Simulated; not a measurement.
# Sb4V2O10, r2SCAN: a self-consistent calculation at fixed positions

Program: an electronic-structure code (development build), plane waves with its own PAW datasets. The cell is strained, with displaced atoms. It was generated, and needn't be a real material.

## Input

Lengths are in Å, energies in eV and positions fractional. Keys for the starting density, mixing and convergence are left out.

```yaml
crystal:
  lattice:
    - [9.21597867, 2.6688537, 0.00791122]
    - [9.12626338, -2.33209373, -0.03163826]
    - [0.51061965, -0.03596355, -5.61311713]
  atoms:
    - { symbol: Sb, position: [0.87785789, 0.44011078, 0.8457129] }
    - { symbol: Sb, position: [0.56496404, 0.11587453, 0.65495666] }
    - { symbol: Sb, position: [0.1080391, 0.57033982, 0.14890832] }
    - { symbol: Sb, position: [0.43104034, 0.89536421, 0.35306601] }
    - { symbol: V, position: [0.37569814, 0.62609405, 0.75688483] }
    - { symbol: V, position: [0.61879275, 0.38056014, 0.25013685] }
    - { symbol: O, position: [0.04478947, 0.95357361, 0.75829856] }
    - { symbol: O, position: [0.96800914, 0.04090812, 0.24367464] }
    - { symbol: O, position: [0.56459343, 0.58247077, 0.97563335] }
    - { symbol: O, position: [0.4307793, 0.42213036, 0.51579171] }
    - { symbol: O, position: [0.44047864, 0.41986815, 0.01031507] }
    - { symbol: O, position: [0.5819048, 0.55511606, 0.48091448] }
    - { symbol: O, position: [0.62503221, 0.7887285, 0.64726263] }
    - { symbol: O, position: [0.223064, 0.35999819, 0.86703122] }
    - { symbol: O, position: [0.39393782, 0.19581939, 0.35366041] }
    - { symbol: O, position: [0.80737051, 0.60836318, 0.1507156] }
kpoints:
  mp_grid: { grid: [4, 4, 3], shift: [0.5, 0.0, 0.0] }
magnetization:
  spin_polarized: false
scf:
  occupations: { method: fermi_dirac }
  lower_state_search: "off"
hamiltonian:
  pseudopotentials: { kind: paw }
  xc: r2scan
basis:
  ecutwfc: 500
```

## Result

- Free energy: -37517.9916 eV per cell, -2344.8745 eV per atom (its zero depends on the PAW datasets)
- Energy extrapolated to zero smearing: -37517.9082 eV per cell
- Valence electrons: 146
- k-points at the start of the run: 24
- Spin: not polarised

Electrons near each atom are the smooth valence density's integral over a sphere (radii in Å: Sb 1.40, V 1.40, O 0.95). The spheres may overlap, only waves up to 11 Å⁻¹ are summed, and the values aren't ionic charges.

| Atom | Electrons |
|---|---|
| Sb 1 | 13.12 |
| Sb 2 | 13.14 |
| Sb 3 | 12.96 |
| Sb 4 | 12.93 |
| V 5 | 13.37 |
| V 6 | 13.06 |
| O 7 | 5.65 |
| O 8 | 5.58 |
| O 9 | 5.74 |
| O 10 | 5.76 |
| O 11 | 5.72 |
| O 12 | 5.72 |
| O 13 | 5.74 |
| O 14 | 5.69 |
| O 15 | 5.69 |
| O 16 | 5.64 |

Long-wave Fourier components of the smooth valence density, as its integral over the cell times exp(-iG·r), in electrons:

| h k l | d, Å | Re | Im |
|---|---|---|---|
| 1 1 0 | 9.127 | 6.60 | -0.08 |
| 0 0 1 | 5.612 | 1.18 | 0.60 |
| 1 1 1 | 4.990 | 1.12 | 1.04 |
| 1 0 0 | 4.867 | -33.2 | 0.61 |
| 0 1 0 | 4.775 | -31.6 | -0.74 |
| 1 1 -1 | 4.595 | 0.47 | -0.42 |
| 2 2 0 | 4.564 | 8.29 | -0.45 |
| 2 1 0 | 3.936 | 10.3 | -1.38 |
| 1 2 0 | 3.793 | 9.54 | 0.93 |
| 2 2 1 | 3.712 | 0.37 | -2.38 |
| 0 1 1 | 3.710 | -26.3 | 0.57 |
| 1 0 1 | 3.693 | 25.3 | -2.27 |
| 1 0 -1 | 3.661 | 25.1 | 0.52 |
| 0 1 -1 | 3.568 | -23.6 | 0.83 |

This state isn't known to be the ground state.
